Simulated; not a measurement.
# Au2MoSi2, a composed functional: a self-consistent calculation at fixed positions

Program: an electronic-structure code (development build), plane waves with its own PAW datasets. The cell is a known structure type with other elements put in, at an estimated volume. It was generated, and needn't be a real material.

## Input

Lengths are in Å, energies in eV and positions fractional. Keys for the starting density, mixing and convergence are left out.

```yaml
crystal:
  lattice:
    - [0.0, 4.120635, 0.0]
    - [4.120635, 0.0, 0.0]
    - [2.060317, 2.060317, -4.786261]
  atoms:
    - { symbol: Au, position: [0.75, 0.25, 0.5] }
    - { symbol: Au, position: [0.25, 0.75, 0.5] }
    - { symbol: Mo, position: [0.0, 0.0, 0.0] }
    - { symbol: Si, position: [0.39, 0.39, 0.22] }
    - { symbol: Si, position: [0.61, 0.61, 0.78] }
kpoints:
  mp_grid: { grid: [3, 3, 3], shift: [0, 0, 0] }
magnetization:
  spin_polarized: false
scf:
  occupations: { method: fermi_dirac }
hamiltonian:
  pseudopotentials: { kind: paw }
  xc:
    exchange: pbe
    correlation: pbe
    exx: { coeff: 0.405, omega: 0.314 }
basis:
  ecutwfc: 420
```

## Result

The hybrid ran on the mesh above. Its free energy and density were then corrected to a 5×5×4 mesh, by adding the change that a PBE run showed between the two meshes.

- Free energy: -32537.1537 eV per cell, -6507.4307 eV per atom (its zero depends on the PAW datasets)
- Valence electrons: 60
- k-points at the start of the run: 6
- Spin: not polarised

Electrons near each atom are the smooth valence density's integral over a sphere (radii in Å: Au 1.40, Mo 1.40, Si 1.40). The spheres may overlap, only waves up to 11 Å⁻¹ are summed, and the values aren't ionic charges.

| Atom | Electrons |
|---|---|
| Au 1 | 18.22 |
| Au 2 | 18.22 |
| Mo 3 | 12.22 |
| Si 4 | 3.92 |
| Si 5 | 3.92 |

Long-wave Fourier components of the smooth valence density, as its integral over the cell times exp(-iG·r), in electrons:

| h k l | d, Å | Re | Im |
|---|---|---|---|
| 0 0 1 | 4.786 | -19.2 | 0.00 |
| 0 1 1 | 3.785 | 6.63 | 0.00 |
| 1 0 1 | 3.785 | 6.63 | 0.00 |
| 0 1 0 | 3.785 | 6.63 | 0.00 |
| 1 0 0 | 3.785 | 6.63 | 0.00 |
| 1 1 1 | 2.914 | -13.5 | 0.00 |
| 1 -1 0 | 2.914 | -13.5 | 0.00 |
| 0 1 2 | 2.523 | 6.56 | 0.00 |
| 0 1 -1 | 2.523 | 6.56 | 0.00 |
| 1 0 2 | 2.523 | 6.56 | 0.00 |
| 1 0 -1 | 2.523 | 6.56 | 0.00 |
| 1 1 0 | 2.489 | 25.6 | 0.00 |
| 1 1 2 | 2.489 | 25.6 | 0.00 |
| 1 -1 1 | 2.489 | 25.6 | 0.00 |

This state isn't known to be the ground state.
